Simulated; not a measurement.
# Au3Si3Yb3, PBE: a self-consistent calculation at fixed positions

Program: an electronic-structure code (development build), plane waves with its own PAW datasets. The cell is a known structure type with other elements put in, then strained and with its atoms displaced. It was generated, and needn't be a real material.

## Input

Lengths are in Å, energies in eV and positions fractional. Keys for the starting density, mixing and convergence are left out.

```yaml
crystal:
  lattice:
    - [6.898213, -0.151832, 0.073997]
    - [-3.580597, 5.92494, -0.033292]
    - [0.043958, 0.002542, 4.0949]
  atoms:
    - { symbol: Au, position: [0.262584, 0.964042, 0.035493] }
    - { symbol: Au, position: [0.789158, 0.750094, 0.987159] }
    - { symbol: Au, position: [0.017434, 0.300154, 0.918126] }
    - { symbol: Si, position: [0.319197, 0.655128, 0.975507] }
    - { symbol: Si, position: [0.650925, 0.331172, 0.005374] }
    - { symbol: Si, position: [0.971924, 0.943704, 0.473679] }
    - { symbol: Yb, position: [0.584114, 0.026062, 0.444156] }
    - { symbol: Yb, position: [0.39297, 0.377813, 0.579218] }
    - { symbol: Yb, position: [0.987602, 0.542809, 0.498501] }
kpoints:
  mp_grid: { grid: [3, 3, 5], shift: [0.0, 0.0, 0.5] }
magnetization:
  spin_polarized: false
scf:
  occupations: { method: fermi_dirac }
  lower_state_search: "off"
hamiltonian:
  pseudopotentials: { kind: paw }
  xc: pbe
basis:
  ecutwfc: 420
```

## Result

- Free energy: -82743.2331 eV per cell, -9193.6926 eV per atom (its zero depends on the PAW datasets)
- Energy extrapolated to zero smearing: -82743.0401 eV per cell
- Valence electrons: 141
- k-points at the start of the run: 23
- Spin: not polarised

Electrons near each atom are the smooth valence density's integral over a sphere (radii in Å: Au 1.40, Si 1.40, Yb 1.40). The spheres may overlap, only waves up to 11 Å⁻¹ are summed, and the values aren't ionic charges.

| Atom | Electrons |
|---|---|
| Au 1 | 18.16 |
| Au 2 | 18.09 |
| Au 3 | 18.23 |
| Si 4 | 3.85 |
| Si 5 | 3.72 |
| Si 6 | 3.56 |
| Yb 7 | 22.24 |
| Yb 8 | 22.23 |
| Yb 9 | 22.39 |

Long-wave Fourier components of the smooth valence density, as its integral over the cell times exp(-iG·r), in electrons:

| h k l | d, Å | Re | Im |
|---|---|---|---|
| 1 -1 0 | 6.056 | -11.0 | -6.01 |
| 0 1 0 | 5.845 | -4.23 | -7.22 |
| 1 0 0 | 5.824 | 5.24 | -2.89 |
| 0 0 1 | 4.094 | -10.8 | 7.40 |
| 1 -2 0 | 3.458 | -31.0 | -3.95 |
| 2 -1 0 | 3.446 | -22.4 | -0.94 |
| 1 -1 1 | 3.420 | 14.1 | 12.1 |
| 1 0 1 | 3.380 | 24.6 | 3.22 |
| 1 -1 -1 | 3.364 | 26.2 | -16.8 |
| 0 1 1 | 3.356 | 27.9 | -3.81 |
| 0 1 -1 | 3.350 | 7.25 | 30.0 |
| 1 1 0 | 3.329 | -39.9 | 11.7 |
| 1 0 -1 | 3.320 | 13.6 | -6.60 |
| 2 -2 0 | 3.028 | 30.9 | -7.51 |

This state isn't known to be the ground state.
